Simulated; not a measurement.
# Sr2Au4S4, Hartree-Fock: a self-consistent calculation at fixed positions

Program: an electronic-structure code (development build), plane waves with its own PAW datasets. The cell is a known structure type with other elements put in, at an estimated volume. It was generated, and needn't be a real material.

## Input

Lengths are in Å, energies in eV and positions fractional. Keys for the starting density, mixing and convergence are left out.

```yaml
crystal:
  lattice:
    - [0.0, 6.342582, 0.0]
    - [6.342582, 0.0, 0.0]
    - [3.171291, 3.171291, -6.346433]
  atoms:
    - { symbol: Sr, position: [0.375, 0.625, 0.75] }
    - { symbol: Sr, position: [0.625, 0.375, 0.25] }
    - { symbol: Au, position: [0.0, 0.5, 0.5] }
    - { symbol: Au, position: [0.5, 0.0, 0.0] }
    - { symbol: Au, position: [0.0, 0.0, 0.5] }
    - { symbol: Au, position: [0.0, 0.0, 0.0] }
    - { symbol: S, position: [0.1303, 0.3803, 0.2394] }
    - { symbol: S, position: [0.3803, 0.1303, 0.7394] }
    - { symbol: S, position: [0.8697, 0.6197, 0.7606] }
    - { symbol: S, position: [0.6197, 0.8697, 0.2606] }
kpoints:
  mp_grid: { grid: [2, 2, 2], shift: [0, 0, 0] }
magnetization:
  spin_polarized: false
scf:
  occupations: { method: cold, width: 0.1556 }
hamiltonian:
  pseudopotentials: { kind: paw }
  xc: hf
basis:
  ecutwfc: 420
```

## Result

The hybrid ran on the mesh above. Its free energy and density were then corrected to a 3×3×3 mesh, by adding the change that a PBE run showed between the two meshes.

- Free energy: -62641.3085 eV per cell, -6264.1308 eV per atom (its zero depends on the PAW datasets)
- Valence electrons: 120
- k-points at the start of the run: 4
- Spin: not polarised

Electrons near each atom are the smooth valence density's integral over a sphere (radii in Å: Sr 1.40, Au 1.40, S 1.32). The spheres may overlap, only waves up to 11 Å⁻¹ are summed, and the values aren't ionic charges.

| Atom | Electrons |
|---|---|
| Sr 1 | 7.88 |
| Sr 2 | 7.88 |
| Au 3 | 18.04 |
| Au 4 | 18.04 |
| Au 5 | 18.04 |
| Au 6 | 18.04 |
| S 7 | 5.62 |
| S 8 | 5.62 |
| S 9 | 5.62 |
| S 10 | 5.62 |

Long-wave Fourier components of the smooth valence density, as its integral over the cell times exp(-iG·r), in electrons:

| h k l | d, Å | Re | Im |
|---|---|---|---|
| 0 1 0 | 5.674 | 21.9 | 0.00 |
| 0 1 1 | 5.674 | 21.9 | 0.00 |
| 1 0 0 | 5.674 | 21.9 | 0.00 |
| 1 0 1 | 5.674 | -21.9 | 0.00 |
| 1 1 0 | 3.663 | -2.90 | 0.00 |
| 1 1 2 | 3.663 | 2.90 | 0.00 |
| 1 -1 1 | 3.663 | 2.90 | 0.00 |
| 1 -1 -1 | 3.663 | -2.90 | 0.00 |
| 0 1 2 | 3.520 | 33.1 | 0.00 |
| 0 1 -1 | 3.520 | 33.1 | 0.00 |
| 1 0 2 | 3.520 | 33.1 | 0.00 |
| 1 0 -1 | 3.520 | -33.1 | 0.00 |
| 0 0 2 | 3.173 | 27.9 | 0.00 |
| 0 2 1 | 3.171 | 21.3 | 0.00 |

This state isn't known to be the ground state.
